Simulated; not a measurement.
# Ir3Si4Er3, PBE +U: a self-consistent calculation at fixed positions

Program: an electronic-structure code (development build), plane waves with its own PAW datasets. The cell is a crystal's, with a point defect. It was generated, and needn't be a real material.

## Input

Lengths are in Å, energies in eV and positions fractional. Keys for the starting density, mixing and convergence are left out.

```yaml
crystal:
  lattice:
    - [0.097123, -0.005337, 4.206454]
    - [-0.101701, -6.645898, 0.008489]
    - [7.102913, 3.431776, -1.946211]
  atoms:
    - { symbol: Ir, position: [0.627038, 0.852192, 0.346889] }
    - { symbol: Ir, position: [0.304345, 0.538592, 0.619285] }
    - { symbol: Ir, position: [0.705221, 0.479455, 0.356453] }
    - { symbol: Si, position: [0.553082, 0.803077, 0.987191] }
    - { symbol: Si, position: [0.532258, 0.219174, 0.992512] }
    - { symbol: Si, position: [0.221046, 0.732898, 0.42914] }
    - { symbol: Si, position: [0.730131, 0.221012, 0.543196] }
    - { symbol: Er, position: [0.982673, 0.479944, 0.02117] }
    - { symbol: Er, position: [0.081251, 0.129664, 0.234077] }
    - { symbol: Er, position: [0.865458, 0.840206, 0.722725] }
kpoints:
  mp_grid: { grid: [5, 3, 3], shift: [0.0, 0.0, 0.5] }
magnetization:
  spin_polarized: false
scf:
  occupations: { method: cold, width: 0.0171 }
hamiltonian:
  pseudopotentials: { kind: paw }
  xc: pbe
  hubbard:
    projectors: all-electron-ortho-atomic
    sites:
      - { species: Er, l: f, u_eff: 7.33 }
      - { species: Ir, l: d, u_eff: 2.28 }
basis:
  ecutwfc: 420
```

## Result

- Free energy: -74599.3477 eV per cell, -7459.9348 eV per atom (its zero depends on the PAW datasets)
- Energy extrapolated to zero smearing: -74599.3476 eV per cell
- Valence electrons: 133
- k-points at the start of the run: 23
- Spin: not polarised

Electrons near each atom are the smooth valence density's integral over a sphere (radii in Å: Ir 1.40, Si 1.40, Er 1.40). The spheres may overlap, only waves up to 11 Å⁻¹ are summed, and the values aren't ionic charges.

| Atom | Electrons |
|---|---|
| Ir 1 | 16.39 |
| Ir 2 | 16.07 |
| Ir 3 | 16.21 |
| Si 4 | 3.23 |
| Si 5 | 3.35 |
| Si 6 | 3.89 |
| Si 7 | 3.37 |
| Er 8 | 20.22 |
| Er 9 | 20.22 |
| Er 10 | 20.28 |

Eigenvalues of the Hubbard occupation matrices (for one spin):

- Ir 1 5d: 0.78 0.81 0.83 0.84 0.84
- Ir 2 5d: 0.76 0.77 0.84 0.85 0.87
- Ir 3 5d: 0.77 0.77 0.81 0.86 0.87
- Er 8 4f: 0.00 0.98 0.98 0.99 0.99 0.99 0.99
- Er 9 4f: 0.00 0.98 0.98 0.99 0.99 0.99 0.99
- Er 10 4f: 0.00 0.98 0.98 0.99 0.99 0.99 0.99

Long-wave Fourier components of the smooth valence density, as its integral over the cell times exp(-iG·r), in electrons:

| h k l | d, Å | Re | Im |
|---|---|---|---|
| 0 0 1 | 7.093 | -10.6 | -17.2 |
| 0 1 -1 | 6.088 | 19.2 | -9.24 |
| 0 1 0 | 5.947 | -13.9 | 13.2 |
| 1 0 0 | 4.081 | 23.1 | 16.8 |
| 1 0 -1 | 3.981 | 20.0 | -4.78 |
| 0 1 -2 | 3.909 | -30.0 | -12.6 |
| 0 1 1 | 3.798 | -24.5 | -17.2 |
| 1 1 -1 | 3.558 | 28.4 | -11.6 |
| 0 0 2 | 3.546 | -15.8 | -1.46 |
| 1 -1 0 | 3.546 | 16.1 | 14.1 |
| 0 2 -1 | 3.322 | 18.6 | 3.79 |
| 1 -1 1 | 3.244 | -17.1 | -5.33 |
| 1 0 1 | 3.216 | 22.7 | -3.37 |
| 1 1 0 | 3.209 | -14.2 | -4.86 |

This state isn't known to be the ground state.
